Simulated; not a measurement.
# Co2S2Ge2, ωPBEh: a self-consistent calculation at fixed positions

Program: an electronic-structure code (development build), plane waves with its own PAW datasets. The cell is a known structure type with other elements put in, at an estimated volume. It was generated, and needn't be a real material.

## Input

Lengths are in Å, energies in eV and positions fractional. Keys for the starting density, mixing and convergence are left out.

```yaml
crystal:
  lattice:
    - [3.503609, 0.0, 0.0]
    - [0.0, 3.503609, 0.0]
    - [0.0, 0.0, 7.748328]
  atoms:
    - { symbol: Co, position: [0.0, 0.5, 0.276], spin: 3.0 }
    - { symbol: Co, position: [0.5, 0.0, 0.724], spin: 3.0 }
    - { symbol: S, position: [0.0, 0.5, 0.622] }
    - { symbol: S, position: [0.5, 0.0, 0.378] }
    - { symbol: Ge, position: [0.0, 0.0, 0.0] }
    - { symbol: Ge, position: [0.5, 0.5, 0.0] }
kpoints:
  mp_grid: { grid: [5, 5, 3], shift: [0, 0, 0] }
magnetization:
  spin_polarized: true
scf:
  occupations: { method: fermi_dirac }
hamiltonian:
  pseudopotentials: { kind: paw }
  xc: wpbeh
basis:
  ecutwfc: 420
```

## Result

- Free energy: -20646.2540 eV per cell, -3441.0423 eV per atom (its zero depends on the PAW datasets)
- Energy extrapolated to zero smearing: -20646.2317 eV per cell
- Valence electrons: 74
- k-points at the start of the run: 12
- Spin: collinear
- Total spin moment of the cell: about 4.9 μB

Electrons near each atom are the smooth valence density's integral over a sphere (radii in Å: Co 1.39, S 1.32, Ge 1.40). The spheres may overlap, only waves up to 11 Å⁻¹ are summed, and the values aren't ionic charges. The spin moments are the program's own, from other spheres that don't overlap.

| Atom | Electrons | Spin moment, μB |
|---|---|---|
| Co 1 | 16.09 | 2.48 |
| Co 2 | 16.09 | 2.48 |
| S 3 | 5.26 | 0.03 |
| S 4 | 5.26 | 0.03 |
| Ge 5 | 13.21 | -0.06 |
| Ge 6 | 13.14 | 0.03 |

Long-wave Fourier components of the smooth valence density, as its integral over the cell times exp(-iG·r), in electrons:

| h k l | d, Å | Re | Im |
|---|---|---|---|
| 0 0 1 | 7.748 | 13.2 | 0.00 |
| 0 0 2 | 3.874 | -4.17 | 0.00 |
| 0 1 0 | 3.504 | 0.05 | 0.00 |
| 1 0 0 | 3.504 | 0.05 | 0.00 |
| 0 1 1 | 3.192 | 0.03 | 21.3 |
| 0 1 -1 | 3.192 | 0.03 | -21.3 |
| 1 0 1 | 3.192 | 0.03 | -21.3 |
| 1 0 -1 | 3.192 | 0.03 | 21.3 |
| 0 1 2 | 2.599 | -0.01 | -3.41 |
| 0 1 -2 | 2.599 | -0.01 | 3.41 |
| 1 0 2 | 2.599 | -0.01 | 3.41 |
| 1 0 -2 | 2.599 | -0.01 | -3.41 |
| 0 0 3 | 2.583 | 31.1 | 0.00 |
| 1 1 0 | 2.477 | -8.69 | 0.00 |

This state isn't known to be the ground state. A hybrid can settle in a wrong state on a partly filled d or f shell, so these values are doubtful.
